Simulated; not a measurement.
# SnLi8O6, PBE: a self-consistent calculation at fixed positions

Program: an electronic-structure code (development build), plane waves with its own PAW datasets. The cell is strained, with displaced atoms. It was generated, and needn't be a real material.

## Input

Lengths are in Å, energies in eV and positions fractional. Keys for the starting density, mixing and convergence are left out.

```yaml
crystal:
  lattice:
    - [2.749401, 4.8797, -0.009098]
    - [-2.712979, 4.858672, -0.04275]
    - [0.019202, -3.274004, 5.271616]
  atoms:
    - { symbol: Sn, position: [0.951843, 0.029785, 0.997479] }
    - { symbol: Li, position: [0.439886, 0.088664, 0.327144] }
    - { symbol: Li, position: [0.764193, 0.447564, 0.322045] }
    - { symbol: Li, position: [0.075527, 0.816071, 0.339585] }
    - { symbol: Li, position: [0.622979, 0.878181, 0.727113] }
    - { symbol: Li, position: [0.208271, 0.561293, 0.663273] }
    - { symbol: Li, position: [0.875178, 0.204265, 0.676831] }
    - { symbol: Li, position: [0.311965, 0.321124, 0.998302] }
    - { symbol: Li, position: [0.668935, 0.640922, 0.994044] }
    - { symbol: O, position: [0.383344, 0.755665, 0.23965] }
    - { symbol: O, position: [0.119642, 0.401428, 0.254545] }
    - { symbol: O, position: [0.783085, 0.071673, 0.229675] }
    - { symbol: O, position: [0.561057, 0.240249, 0.742745] }
    - { symbol: O, position: [0.972627, 0.566656, 0.76929] }
    - { symbol: O, position: [0.179901, 0.928078, 0.723249] }
kpoints:
  mp_grid: { grid: [4, 4, 4], shift: [0.5, 0.0, 0.0] }
magnetization:
  spin_polarized: false
scf:
  occupations: { method: fermi_dirac }
  lower_state_search: "off"
hamiltonian:
  pseudopotentials: { kind: paw }
  xc: pbe
basis:
  ecutwfc: 420
```

## Result

- Free energy: -11074.9166 eV per cell, -738.3278 eV per atom (its zero depends on the PAW datasets)
- Energy extrapolated to zero smearing: -11074.9166 eV per cell
- Valence electrons: 74
- k-points at the start of the run: 32
- Spin: not polarised

Electrons near each atom are the smooth valence density's integral over a sphere (radii in Å: Sn 1.40, Li 1.40, O 0.95). The spheres may overlap, only waves up to 11 Å⁻¹ are summed, and the values aren't ionic charges.

| Atom | Electrons |
|---|---|
| Sn 1 | 12.67 |
| Li 2 | 4.06 |
| Li 3 | 3.79 |
| Li 4 | 4.78 |
| Li 5 | 4.22 |
| Li 6 | 4.65 |
| Li 7 | 4.73 |
| Li 8 | 3.17 |
| Li 9 | 2.79 |
| O 10 | 5.64 |
| O 11 | 5.64 |
| O 12 | 5.79 |
| O 13 | 5.69 |
| O 14 | 5.69 |
| O 15 | 5.69 |

Long-wave Fourier components of the smooth valence density, as the integral over the cell of the density times exp(-iG·r), in electrons:

| h k l | d, Å | Re | Im |
|---|---|---|---|
| 0 0 1 | 5.254 | 10.2 | 0.50 |
| 1 1 -1 | 4.666 | 10.4 | 1.76 |
| 1 0 0 | 4.581 | 12.6 | 0.20 |
| 0 1 0 | 4.527 | 9.64 | -2.72 |
| 1 1 0 | 4.122 | 9.80 | 5.35 |
| 0 1 -1 | 4.096 | 6.36 | -1.44 |
| 1 0 -1 | 4.077 | 7.89 | 2.35 |
| 1 1 -2 | 3.079 | 4.63 | 1.77 |
| 1 0 1 | 3.048 | 4.68 | 5.38 |
| 0 1 1 | 3.009 | 5.85 | -1.90 |
| 2 1 -1 | 2.800 | -10.8 | 2.97 |
| 1 2 -1 | 2.781 | -6.20 | -0.53 |
| 1 -1 0 | 2.731 | -4.05 | 4.11 |
| 0 1 -2 | 2.646 | 4.43 | 0.87 |

This state isn't known to be the ground state.
